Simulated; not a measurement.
# Dy2Cs2Cd2Se6, PBE: a self-consistent calculation at fixed positions

Program: an electronic-structure code (development build), plane waves with its own PAW datasets. The cell is strained, with displaced atoms. It was generated, and needn't be a real material.

## Input

Lengths are in Å, energies in eV and positions fractional. Keys for the starting density, mixing and convergence are left out.

```yaml
crystal:
  lattice:
    - [4.354305, 0.014117, 0.070406]
    - [2.150815, -7.909266, -0.037245]
    - [-0.18395, -0.10146, -11.149549]
  atoms:
    - { symbol: Dy, position: [0.992439, 0.01809, 0.005257] }
    - { symbol: Dy, position: [0.992626, 0.994589, 0.496328] }
    - { symbol: Cs, position: [0.706832, 0.51632, 0.751272] }
    - { symbol: Cs, position: [0.241212, 0.489589, 0.243225] }
    - { symbol: Cd, position: [0.437534, 0.07323, 0.727198] }
    - { symbol: Cd, position: [0.532111, 0.929451, 0.232093] }
    - { symbol: Se, position: [0.373025, 0.297874, 0.951539] }
    - { symbol: Se, position: [0.614604, 0.770458, 0.456975] }
    - { symbol: Se, position: [0.581162, 0.774431, 0.015814] }
    - { symbol: Se, position: [0.366028, 0.247562, 0.541302] }
    - { symbol: Se, position: [0.003783, 0.875617, 0.741341] }
    - { symbol: Se, position: [0.961589, 0.140388, 0.263956] }
kpoints:
  mp_grid: { grid: [4, 3, 2], shift: [0.5, 0.5, 0.0] }
magnetization:
  spin_polarized: false
scf:
  occupations: { method: fermi_dirac }
  lower_state_search: "off"
hamiltonian:
  pseudopotentials: { kind: paw }
  xc: pbe
basis:
  ecutwfc: 420
```

## Result

- Free energy: -81882.8889 eV per cell, -6823.5741 eV per atom (its zero depends on the PAW datasets)
- Energy extrapolated to zero smearing: -81882.0778 eV per cell
- Valence electrons: 194
- k-points at the start of the run: 12
- Spin: not polarised

Electrons near each atom are the smooth valence density's integral over a sphere (radii in Å: Dy 1.40, Cs 1.40, Cd 1.40, Se 1.40). The spheres may overlap, only waves up to 11 Å⁻¹ are summed, and the values aren't ionic charges.

| Atom | Electrons |
|---|---|
| Dy 1 | 17.77 |
| Dy 2 | 17.84 |
| Cs 3 | 6.69 |
| Cs 4 | 6.68 |
| Cd 5 | 18.79 |
| Cd 6 | 18.68 |
| Se 7 | 14.90 |
| Se 8 | 15.01 |
| Se 9 | 14.98 |
| Se 10 | 15.04 |
| Se 11 | 15.05 |
| Se 12 | 15.05 |

Long-wave Fourier components of the smooth valence density, as the integral over the cell of the density times exp(-iG·r), in electrons:

| h k l | d, Å | Re | Im |
|---|---|---|---|
| 0 0 1 | 11.144 | -2.09 | 1.89 |
| 0 1 0 | 7.915 | 75.5 | -2.16 |
| 0 1 1 | 6.509 | -0.10 | -1.06 |
| 0 1 -1 | 6.399 | -12.5 | 3.07 |
| 0 0 2 | 5.572 | 9.71 | -3.08 |
| 0 1 2 | 4.596 | -5.43 | -7.19 |
| 0 1 -2 | 4.518 | -2.71 | 10.6 |
| 1 0 0 | 4.203 | -14.3 | -2.97 |
| 1 1 0 | 4.190 | -14.8 | -0.20 |
| 1 0 -1 | 3.981 | -14.9 | 1.54 |
| 0 2 0 | 3.958 | 7.79 | 11.1 |
| 1 1 -1 | 3.957 | 24.7 | 0.11 |
| 1 1 1 | 3.888 | -16.6 | -3.34 |
| 1 0 1 | 3.887 | 7.82 | -2.77 |

This state isn't known to be the ground state. Spin polarisation was switched off, and a magnetic state may lie much lower.
